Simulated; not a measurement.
# W4Ge8, PBE: a self-consistent calculation at fixed positions

Program: an electronic-structure code (development build), plane waves with its own PAW datasets. The cell is disordered. It was generated, and needn't be a real material.

## Input

Lengths are in Å, energies in eV and positions fractional. Keys for the starting density, mixing and convergence are left out.

```yaml
crystal:
  lattice:
    - [6.441263, -0.409164, -0.289579]
    - [0.200614, 6.704942, -0.697421]
    - [0.488413, 0.128264, 4.54022]
  atoms:
    - { symbol: W, position: [0.665759, 0.023409, 0.473818] }
    - { symbol: W, position: [0.950463, 0.355419, 0.592765] }
    - { symbol: W, position: [0.305684, 0.358313, 0.953363] }
    - { symbol: W, position: [0.59401, 0.542805, 0.358173] }
    - { symbol: Ge, position: [0.008904, 0.105276, 0.122521] }
    - { symbol: Ge, position: [0.990321, 0.751593, 0.032852] }
    - { symbol: Ge, position: [0.927195, 0.740015, 0.537179] }
    - { symbol: Ge, position: [0.63928, 0.810163, 0.938179] }
    - { symbol: Ge, position: [0.27235, 0.687375, 0.682453] }
    - { symbol: Ge, position: [0.319015, 0.830437, 0.221434] }
    - { symbol: Ge, position: [0.292567, 0.162261, 0.43371] }
    - { symbol: Ge, position: [0.681702, 0.221252, 0.994774] }
kpoints:
  mp_grid: { grid: [3, 3, 4], shift: [0.0, 0.5, 0.5] }
magnetization:
  spin_polarized: false
scf:
  occupations: { method: fermi_dirac }
  lower_state_search: "off"
hamiltonian:
  pseudopotentials: { kind: paw }
  xc: pbe
basis:
  ecutwfc: 420
```

## Result

- Free energy: -75886.7027 eV per cell, -6323.8919 eV per atom (its zero depends on the PAW datasets)
- Energy extrapolated to zero smearing: -75886.5497 eV per cell
- Valence electrons: 168
- k-points at the start of the run: 18
- Spin: not polarised

Electrons near each atom are the smooth valence density's integral over a sphere (radii in Å: W 1.40, Ge 1.40). The spheres may overlap, only waves up to 11 Å⁻¹ are summed, and the values aren't ionic charges.

| Atom | Electrons |
|---|---|
| W 1 | 12.51 |
| W 2 | 12.39 |
| W 3 | 12.41 |
| W 4 | 12.34 |
| Ge 5 | 13.42 |
| Ge 6 | 13.62 |
| Ge 7 | 13.63 |
| Ge 8 | 13.37 |
| Ge 9 | 13.46 |
| Ge 10 | 13.48 |
| Ge 11 | 13.40 |
| Ge 12 | 13.36 |

Long-wave Fourier components of the smooth valence density, as its integral over the cell times exp(-iG·r), in electrons:

| h k l | d, Å | Re | Im |
|---|---|---|---|
| 0 1 0 | 6.725 | 9.58 | 11.5 |
| 1 0 0 | 6.447 | 4.12 | 0.09 |
| 1 -1 0 | 4.712 | 0.09 | 2.38 |
| 1 1 0 | 4.598 | 1.84 | 8.33 |
| 0 0 1 | 4.549 | 2.00 | -9.58 |
| 0 1 -1 | 3.897 | 10.0 | 14.3 |
| 1 0 1 | 3.823 | -3.41 | 8.31 |
| 0 1 1 | 3.651 | 1.52 | -16.0 |
| 1 0 -1 | 3.619 | 2.26 | -0.24 |
| 1 -1 1 | 3.434 | -5.74 | -3.56 |
| 0 2 0 | 3.362 | -41.1 | -5.95 |
| 1 1 -1 | 3.244 | 29.5 | 17.8 |
| 1 1 1 | 3.224 | -3.16 | -0.24 |
| 2 0 0 | 3.224 | -7.65 | 1.64 |

This state isn't known to be the ground state.
